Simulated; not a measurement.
# S6Zr2, r2SCAN: a self-consistent calculation at fixed positions

Program: an electronic-structure code (development build), plane waves with its own PAW datasets. The cell is a known structure type with other elements put in, at an estimated volume. It was generated, and needn't be a real material.

## Input

Lengths are in Å, energies in eV and positions fractional. Keys for the starting density, mixing and convergence are left out.

```yaml
crystal:
  lattice:
    - [5.073469, 0.0, 0.0]
    - [0.0, 3.515019, 0.0]
    - [-1.152752, 0.0, 8.779701]
  atoms:
    - { symbol: S, position: [0.762, 0.25, 0.554] }
    - { symbol: S, position: [0.238, 0.75, 0.446] }
    - { symbol: Zr, position: [0.285, 0.25, 0.656] }
    - { symbol: Zr, position: [0.715, 0.75, 0.344] }
    - { symbol: S, position: [0.456, 0.25, 0.174] }
    - { symbol: S, position: [0.544, 0.75, 0.826] }
    - { symbol: S, position: [0.888, 0.25, 0.169] }
    - { symbol: S, position: [0.112, 0.75, 0.831] }
kpoints:
  mp_grid: { grid: [4, 5, 2], shift: [0.0, 0.0, 0.5] }
magnetization:
  spin_polarized: false
scf:
  occupations: { method: methfessel_paxton, width: 0.2296 }
  lower_state_search: "off"
hamiltonian:
  pseudopotentials: { kind: paw }
  xc: r2scan
basis:
  ecutwfc: 500
```

## Result

- Free energy: -13835.7535 eV per cell, -1729.4692 eV per atom (its zero depends on the PAW datasets)
- Energy extrapolated to zero smearing: -13835.7540 eV per cell
- Valence electrons: 60
- k-points at the start of the run: 12
- Spin: not polarised

Electrons near each atom are the smooth valence density's integral over a sphere (radii in Å: S 1.32, Zr 1.40). The spheres may overlap, only waves up to 11 Å⁻¹ are summed, and the values aren't ionic charges.

| Atom | Electrons |
|---|---|
| S 1 | 5.55 |
| S 2 | 5.55 |
| Zr 3 | 10.13 |
| Zr 4 | 10.13 |
| S 5 | 5.39 |
| S 6 | 5.39 |
| S 7 | 5.38 |
| S 8 | 5.38 |

Long-wave Fourier components of the smooth valence density, as its integral over the cell times exp(-iG·r), in electrons:

| h k l | d, Å | Re | Im |
|---|---|---|---|
| 0 0 1 | 8.780 | -12.0 | 0.00 |
| 1 0 0 | 5.030 | -4.99 | 0.00 |
| 1 0 -1 | 4.633 | -12.8 | 0.00 |
| 0 0 2 | 4.390 | -8.66 | 0.00 |
| 1 0 1 | 4.138 | 13.6 | 0.00 |
| 1 0 -2 | 3.544 | 8.83 | 0.00 |
| 0 1 1 | 3.263 | 2.41 | 0.00 |
| 0 1 -1 | 3.263 | -2.41 | 0.00 |
| 1 0 2 | 3.113 | -3.42 | 0.00 |
| 0 0 3 | 2.927 | -1.06 | 0.00 |
| 1 1 0 | 2.881 | -3.98 | 0.00 |
| 1 -1 0 | 2.881 | 3.98 | 0.00 |
| 1 1 -1 | 2.800 | 3.20 | 0.00 |
| 1 -1 -1 | 2.800 | -3.20 | 0.00 |

This state isn't known to be the ground state.
